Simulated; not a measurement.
# SrZrO3, PBE: a self-consistent calculation at fixed positions

Program: an electronic-structure code (development build), plane waves with its own PAW datasets. The cell matches entry 1010424 of the Crystallography Open Database, at 0.974 times its volume per atom.

## Input

Lengths are in Å, energies in eV and positions fractional. Keys for the starting density, mixing and convergence are left out.

```yaml
crystal:
  lattice:
    - [4.052758, 0.0, 0.0]
    - [0.0, 4.052758, 0.0]
    - [0.0, 0.0, 4.052758]
  atoms:
    - { symbol: Sr, position: [0.5, 0.5, 0.5] }
    - { symbol: Zr, position: [0.0, 0.0, 0.0] }
    - { symbol: O, position: [0.5, 0.0, 0.0] }
    - { symbol: O, position: [0.0, 0.5, 0.0] }
    - { symbol: O, position: [0.0, 0.0, 0.5] }
kpoints:
  mp_grid: { grid: [5, 5, 5], shift: [0.0, 0.0, 0.0] }
magnetization:
  spin_polarized: false
scf:
  occupations: { method: fermi_dirac }
  lower_state_search: "off"
hamiltonian:
  pseudopotentials: { kind: paw }
  xc: pbe
basis:
  ecutwfc: 420
```

## Result

- Free energy: -9438.8778 eV per cell, -1887.7756 eV per atom (its zero depends on the PAW datasets)
- Energy extrapolated to zero smearing: -9438.8778 eV per cell
- Valence electrons: 40
- k-points at the start of the run: 10
- Spin: not polarised

Electrons near each atom are the smooth valence density's integral over a sphere (radii in Å: Sr 1.40, Zr 1.40, O 0.95). The spheres may overlap, only waves up to 11 Å⁻¹ are summed, and the values aren't ionic charges.

| Atom | Electrons |
|---|---|
| Sr 1 | 8.01 |
| Zr 2 | 10.89 |
| O 3 | 5.79 |
| O 4 | 5.79 |
| O 5 | 5.79 |

Long-wave Fourier components of the smooth valence density, as its integral over the cell times exp(-iG·r), in electrons:

| h k l | d, Å | Re | Im |
|---|---|---|---|
| 0 0 1 | 4.053 | 6.83 | 0.00 |
| 0 1 0 | 4.053 | 6.83 | 0.00 |
| 1 0 0 | 4.053 | 6.83 | 0.00 |
| 0 1 1 | 2.866 | 5.54 | 0.00 |
| 0 1 -1 | 2.866 | 5.54 | 0.00 |
| 1 0 1 | 2.866 | 5.54 | 0.00 |
| 1 0 -1 | 2.866 | 5.54 | 0.00 |
| 1 1 0 | 2.866 | 5.54 | 0.00 |
| 1 -1 0 | 2.866 | 5.54 | 0.00 |
| 1 1 1 | 2.340 | -10.1 | 0.00 |
| 1 1 -1 | 2.340 | -10.1 | 0.00 |
| 1 -1 1 | 2.340 | -10.1 | 0.00 |
| 1 -1 -1 | 2.340 | -10.1 | 0.00 |
| 0 0 2 | 2.026 | 15.0 | 0.00 |

This state isn't known to be the ground state.
